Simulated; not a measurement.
# Ba2Co4O4, PBEsol +U: a self-consistent calculation at fixed positions

Program: an electronic-structure code (development build), plane waves with its own PAW datasets. The cell is a known structure type with other elements put in, then strained and with its atoms displaced. It was generated, and needn't be a real material.

## Input

Lengths are in Å, energies in eV and positions fractional. Keys for the starting density, mixing and convergence are left out.

```yaml
crystal:
  lattice:
    - [0.018107, 5.554769, -0.012638]
    - [5.595384, 0.018107, -0.037904]
    - [2.840078, 2.797552, -4.94251]
  atoms:
    - { symbol: Ba, position: [0.88024, 0.12298, 0.738545] }
    - { symbol: Ba, position: [0.112982, 0.862632, 0.262667] }
    - { symbol: Co, position: [0.510007, 0.520598, 0.997474] }
    - { symbol: Co, position: [0.491197, 0.018925, 0.499569] }
    - { symbol: Co, position: [0.001651, 0.498519, 0.993936] }
    - { symbol: Co, position: [0.504424, 0.513696, 0.489373] }
    - { symbol: O, position: [0.378952, 0.146602, 0.728134] }
    - { symbol: O, position: [0.118088, 0.396301, 0.227295] }
    - { symbol: O, position: [0.615697, 0.88284, 0.27084] }
    - { symbol: O, position: [0.861804, 0.628802, 0.767908] }
  symmetry: { detect: false, time_reversal: true }
kpoints:
  mp_grid: { grid: [4, 4, 4], shift: [0.5, 0.5, 0.5] }
magnetization:
  spin_polarized: true
scf:
  occupations: { method: fermi_dirac }
  lower_state_search: "off"
hamiltonian:
  pseudopotentials: { kind: paw }
  xc: pbesol
  hubbard:
    projectors: all-electron-ortho-atomic
    sites: [{ species: Co, l: d, u_eff: 4.44 }]
total_charge: 1
basis:
  ecutwfc: 420
```

## Result

- Free energy: -34345.7632 eV per cell, -3434.5763 eV per atom (its zero depends on the PAW datasets)
- Energy extrapolated to zero smearing: -34345.7300 eV per cell
- Valence electrons: 111
- k-points at the start of the run: 32
- Spin: collinear
- Total spin moment of the cell: about 0.0 μB

Electrons near each atom are the smooth valence density's integral over a sphere (radii in Å: Ba 1.40, Co 1.39, O 0.95). The spheres may overlap, only waves up to 11 Å⁻¹ are summed, and the values aren't ionic charges. The spin moments are the program's own, from other spheres that don't overlap.

| Atom | Electrons | Spin moment, μB |
|---|---|---|
| Ba 1 | 7.38 | 0.00 |
| Ba 2 | 7.38 | 0.00 |
| Co 3 | 16.99 | -1.85 |
| Co 4 | 17.08 | -1.87 |
| Co 5 | 17.21 | 1.85 |
| Co 6 | 17.02 | 1.89 |
| O 7 | 5.73 | 0.00 |
| O 8 | 5.73 | 0.02 |
| O 9 | 5.72 | 0.00 |
| O 10 | 5.78 | -0.01 |

Long-wave Fourier components of the smooth valence density, as its integral over the cell times exp(-iG·r), in electrons:

| h k l | d, Å | Re | Im |
|---|---|---|---|
| 0 0 1 | 4.917 | -1.02 | -0.23 |
| 0 1 1 | 4.891 | -22.2 | 2.70 |
| 1 0 1 | 4.846 | 22.1 | 2.02 |
| 0 1 0 | 4.835 | -21.7 | 1.65 |
| 1 0 0 | 4.827 | -20.7 | 0.91 |
| 1 1 1 | 3.955 | -0.15 | -3.20 |
| 1 -1 0 | 3.929 | 0.05 | -0.46 |
| 1 1 2 | 3.101 | 10.4 | -2.91 |
| 1 -1 -1 | 3.079 | -10.8 | 1.39 |
| 1 1 0 | 3.063 | -11.1 | -1.76 |
| 1 -1 1 | 3.060 | 10.3 | 4.05 |
| 0 1 2 | 2.845 | -31.5 | -1.61 |
| 1 0 2 | 2.829 | -30.6 | -1.48 |
| 1 0 -1 | 2.817 | 29.6 | 0.26 |

This state isn't known to be the ground state.
